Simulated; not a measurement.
# F6CdSn, r2SCAN: a self-consistent calculation at fixed positions

Program: an electronic-structure code (development build), plane waves with its own PAW datasets. The cell matches entry 1537438 of the Crystallography Open Database, at 1.006 times its volume per atom.

## Input

Lengths are in Å, energies in eV and positions fractional. Keys for the starting density, mixing and convergence are left out.

```yaml
crystal:
  lattice:
    - [5.380495, 0.0, 0.0]
    - [-2.690248, 4.659649, 0.0]
    - [0.0, -3.106429, 4.832757]
  atoms:
    - { symbol: F, position: [0.421, 0.23, 0.249] }
    - { symbol: F, position: [0.019, 0.44, 0.249] }
    - { symbol: F, position: [0.809, 0.828, 0.249] }
    - { symbol: F, position: [0.579, 0.77, 0.751] }
    - { symbol: F, position: [0.981, 0.56, 0.751] }
    - { symbol: F, position: [0.191, 0.172, 0.751] }
    - { symbol: Cd, position: [0.5, 0.0, 0.5] }
    - { symbol: Sn, position: [0.0, 0.0, 0.0] }
kpoints:
  mp_grid: { grid: [4, 5, 4], shift: [0.0, 0.0, 0.5] }
magnetization:
  spin_polarized: false
scf:
  occupations: { method: fermi_dirac, width: 0.0833 }
  lower_state_search: "off"
hamiltonian:
  pseudopotentials: { kind: paw }
  xc: r2scan
basis:
  ecutwfc: 500
```

## Result

- Free energy: -19167.7307 eV per cell, -2395.9663 eV per atom (its zero depends on the PAW datasets)
- Energy extrapolated to zero smearing: -19167.7307 eV per cell
- Valence electrons: 76
- k-points at the start of the run: 40
- Spin: not polarised

Electrons near each atom are the smooth valence density's integral over a sphere (radii in Å: F 0.96, Cd 1.40, Sn 1.40). The spheres may overlap, only waves up to 11 Å⁻¹ are summed, and the values aren't ionic charges.

| Atom | Electrons |
|---|---|
| F 1 | 6.69 |
| F 2 | 6.69 |
| F 3 | 6.69 |
| F 4 | 6.69 |
| F 5 | 6.69 |
| F 6 | 6.69 |
| Cd 7 | 18.22 |
| Sn 8 | 12.33 |

Long-wave Fourier components of the smooth valence density, as its integral over the cell times exp(-iG·r), in electrons:

| h k l | d, Å | Re | Im |
|---|---|---|---|
| 0 0 1 | 4.833 | -5.75 | 0.00 |
| 0 1 -1 | 4.436 | 0.12 | 0.00 |
| 1 -1 0 | 4.436 | 0.12 | 0.00 |
| 1 0 0 | 4.436 | 0.12 | 0.00 |
| 0 1 0 | 3.920 | 20.7 | 0.00 |
| 1 0 -1 | 3.920 | 20.7 | 0.00 |
| 1 -1 1 | 3.920 | 20.7 | 0.00 |
| 0 1 -2 | 2.861 | 24.3 | 0.00 |
| 1 0 1 | 2.861 | 24.3 | 0.00 |
| 1 -1 -1 | 2.861 | 24.3 | 0.00 |
| 1 -2 1 | 2.690 | 6.08 | 0.00 |
| 1 1 -1 | 2.690 | 6.08 | 0.00 |
| 2 -1 0 | 2.690 | 6.08 | 0.00 |
| 0 1 1 | 2.462 | -9.60 | 0.00 |

This state isn't known to be the ground state.
